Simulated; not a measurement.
# Cu4Si2Zr3, a composed functional: a self-consistent calculation at fixed positions

Program: an electronic-structure code (development build), plane waves with its own PAW datasets. The cell is disordered. It was generated, and needn't be a real material.

## Input

Lengths are in Å, energies in eV and positions fractional. Keys for the starting density, mixing and convergence are left out.

```yaml
crystal:
  lattice:
    - [5.932639, 0.462567, 0.159986]
    - [0.244477, 5.51711, 0.954806]
    - [0.981718, -0.241517, 4.38021]
  atoms:
    - { symbol: Cu, position: [0.531041, 0.832796, 0.674267] }
    - { symbol: Cu, position: [0.542028, 0.364464, 0.785985] }
    - { symbol: Cu, position: [0.634216, 0.049254, 0.159328] }
    - { symbol: Cu, position: [0.418475, 0.419041, 0.319807] }
    - { symbol: Si, position: [0.138108, 0.826201, 0.865371] }
    - { symbol: Si, position: [0.99111, 0.170378, 0.028592] }
    - { symbol: Zr, position: [0.986928, 0.347282, 0.505991] }
    - { symbol: Zr, position: [0.793536, 0.607508, 0.031299] }
    - { symbol: Zr, position: [0.230221, 0.885301, 0.327134] }
kpoints:
  mp_grid: { grid: [3, 3, 4], shift: [0.0, 0.5, 0.0] }
magnetization:
  spin_polarized: false
scf:
  occupations: { method: fermi_dirac }
  lower_state_search: "off"
hamiltonian:
  pseudopotentials: { kind: paw }
  xc: { exchange: r2scan, correlation: pbesol }
basis:
  ecutwfc: 500
```

## Result

- Free energy: -40427.0801 eV per cell, -4491.8978 eV per atom (its zero depends on the PAW datasets)
- Energy extrapolated to zero smearing: -40426.9903 eV per cell
- Valence electrons: 120
- k-points at the start of the run: 19
- Spin: not polarised

Electrons near each atom are the smooth valence density's integral over a sphere (radii in Å: Cu 1.40, Si 1.40, Zr 1.40). The spheres may overlap, only waves up to 11 Å⁻¹ are summed, and the values aren't ionic charges.

| Atom | Electrons |
|---|---|
| Cu 1 | 18.73 |
| Cu 2 | 18.67 |
| Cu 3 | 18.91 |
| Cu 4 | 18.81 |
| Si 5 | 4.26 |
| Si 6 | 4.25 |
| Zr 7 | 10.43 |
| Zr 8 | 10.39 |
| Zr 9 | 10.56 |

Long-wave Fourier components of the smooth valence density, as its integral over the cell times exp(-iG·r), in electrons:

| h k l | d, Å | Re | Im |
|---|---|---|---|
| 1 0 0 | 5.751 | -42.8 | 10.9 |
| 0 1 0 | 5.535 | -4.48 | -7.30 |
| 0 0 1 | 4.344 | -2.25 | -5.52 |
| 1 1 0 | 4.201 | 3.52 | 7.15 |
| 1 0 1 | 3.923 | -7.47 | 10.8 |
| 1 -1 0 | 3.805 | -1.96 | 1.57 |
| 0 1 1 | 3.589 | -2.28 | -7.39 |
| 1 1 1 | 3.462 | 18.9 | 11.2 |
| 0 1 -1 | 3.268 | 12.7 | 5.37 |
| 1 0 -1 | 3.139 | 7.84 | 23.7 |
| 1 -1 1 | 2.990 | 0.56 | -11.2 |
| 2 0 0 | 2.876 | 27.6 | -13.2 |
| 0 2 0 | 2.768 | 8.85 | 35.1 |
| 1 -1 -1 | 2.749 | -4.43 | -13.0 |

This state isn't known to be the ground state.
